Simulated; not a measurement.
# S4GaInCd, a composed functional: a self-consistent calculation at fixed positions

Program: an electronic-structure code (development build), plane waves with its own PAW datasets. The cell is strained, with displaced atoms. It was generated, and needn't be a real material.

## Input

Lengths are in Å, energies in eV and positions fractional. Keys for the starting density, mixing and convergence are left out.

```yaml
crystal:
  lattice:
    - [3.904138, -0.019107, 0.040425]
    - [-1.968616, 3.305821, -0.051973]
    - [0.131394, -0.119201, 12.398945]
  atoms:
    - { symbol: S, position: [0.023233, 0.016422, 0.333117] }
    - { symbol: S, position: [0.367045, 0.633275, 0.101487] }
    - { symbol: Ga, position: [0.354883, 0.683533, 0.284097] }
    - { symbol: In, position: [0.319424, 0.65939, 0.809142] }
    - { symbol: Cd, position: [0.960512, 0.982737, 0.537977] }
    - { symbol: S, position: [0.679323, 0.275175, 0.919162] }
    - { symbol: S, position: [0.342803, 0.702147, 0.619135] }
kpoints:
  mp_grid: { grid: [5, 6, 2], shift: [0.0, 0.0, 0.0] }
magnetization:
  spin_polarized: false
scf:
  occupations: { method: fermi_dirac }
  lower_state_search: "off"
hamiltonian:
  pseudopotentials: { kind: paw }
  xc: { exchange: { rpw86: 0.44, b88: 0.56 }, correlation: pbe }
basis:
  ecutwfc: 420
```

## Result

- Free energy: -21359.3690 eV per cell, -3051.3384 eV per atom (its zero depends on the PAW datasets)
- Energy extrapolated to zero smearing: -21359.3178 eV per cell
- Valence electrons: 70
- k-points at the start of the run: 32
- Spin: not polarised

Electrons near each atom are the smooth valence density's integral over a sphere (radii in Å: S 1.32, Ga 1.40, In 1.40, Cd 1.40). The spheres may overlap, only waves up to 11 Å⁻¹ are summed, and the values aren't ionic charges.

| Atom | Electrons |
|---|---|
| S 1 | 5.46 |
| S 2 | 5.10 |
| Ga 3 | 12.32 |
| In 4 | 11.55 |
| Cd 5 | 18.94 |
| S 6 | 5.19 |
| S 7 | 5.58 |

Long-wave Fourier components of the smooth valence density, as its integral over the cell times exp(-iG·r), in electrons:

| h k l | d, Å | Re | Im |
|---|---|---|---|
| 0 0 1 | 12.395 | -14.3 | 2.13 |
| 0 0 2 | 6.198 | -0.84 | 2.69 |
| 0 0 3 | 4.132 | -9.20 | 17.8 |
| 1 -1 0 | 3.373 | 3.57 | 21.1 |
| 1 0 0 | 3.345 | 2.59 | -14.0 |
| 0 1 0 | 3.296 | 5.62 | 18.9 |
| 1 -1 1 | 3.278 | -14.6 | -3.32 |
| 1 0 1 | 3.236 | -18.8 | 0.80 |
| 1 -1 -1 | 3.232 | -18.8 | -0.74 |
| 1 0 -1 | 3.223 | -13.5 | -4.32 |
| 0 1 -1 | 3.200 | -19.4 | -4.37 |
| 0 1 1 | 3.170 | -14.6 | -2.71 |
| 0 0 4 | 3.099 | 6.57 | -27.8 |
| 1 -1 2 | 2.998 | 15.3 | -18.3 |

This state isn't known to be the ground state.
